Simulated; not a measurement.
# S2In2, PBE0: a self-consistent calculation at fixed positions

Program: an electronic-structure code (development build), plane waves with its own PAW datasets. The cell is a known structure type with other elements put in, then strained and with its atoms displaced. It was generated, and needn't be a real material.

## Input

Lengths are in Å, energies in eV and positions fractional. Keys for the starting density, mixing and convergence are left out.

```yaml
crystal:
  lattice:
    - [1.930393, 3.346402, 0.011233]
    - [-1.95214, 3.358958, -0.000343]
    - [0.031317, -2.222047, 8.130391]
  atoms:
    - { symbol: S, position: [0.642405, 0.620158, 0.851618] }
    - { symbol: In, position: [0.993154, 0.999595, 0.99574] }
    - { symbol: S, position: [0.793249, 0.844502, 0.483275] }
    - { symbol: In, position: [0.080561, 0.123805, 0.318891] }
kpoints:
  mp_grid: { grid: [3, 3, 1], shift: [0, 0, 0] }
magnetization:
  spin_polarized: false
scf:
  occupations: { method: methfessel_paxton, width: 0.0484 }
hamiltonian:
  pseudopotentials: { kind: paw }
  xc: pbe0
basis:
  ecutwfc: 420
```

## Result

The hybrid ran on the mesh above. Its free energy and density were then corrected to a 5×5×3 mesh, by adding the change that a PBE run showed between the two meshes.

- Free energy: -13009.7712 eV per cell, -3252.4428 eV per atom (its zero depends on the PAW datasets)
- Valence electrons: 38
- k-points at the start of the run: 5
- Spin: not polarised

Electrons near each atom are the smooth valence density's integral over a sphere (radii in Å: S 1.32, In 1.40). The spheres may overlap, only waves up to 11 Å⁻¹ are summed, and the values aren't ionic charges.

| Atom | Electrons |
|---|---|
| S 1 | 5.33 |
| In 2 | 11.54 |
| S 3 | 5.24 |
| In 4 | 11.46 |

Long-wave Fourier components of the smooth valence density, as its integral over the cell times exp(-iG·r), in electrons:

| h k l | d, Å | Re | Im |
|---|---|---|---|
| 0 0 1 | 8.134 | 4.66 | -6.62 |
| 0 0 2 | 4.067 | 5.90 | 12.0 |
| 0 1 0 | 3.336 | 13.6 | -0.97 |
| 1 0 0 | 3.322 | 14.3 | 1.84 |
| 1 1 -1 | 3.320 | 13.5 | 1.29 |
| 0 1 -1 | 3.251 | 9.19 | 8.18 |
| 1 1 0 | 3.236 | 8.10 | -8.16 |
| 1 0 -1 | 3.225 | 8.25 | 8.34 |
| 1 0 1 | 2.945 | -1.42 | -6.54 |
| 0 1 1 | 2.945 | -3.15 | -5.20 |
| 1 1 -2 | 2.934 | -2.84 | 6.20 |
| 0 1 -2 | 2.777 | 3.61 | 1.88 |
| 1 1 1 | 2.768 | 3.35 | -1.65 |
| 1 0 -2 | 2.753 | 3.54 | 0.44 |

This state isn't known to be the ground state.
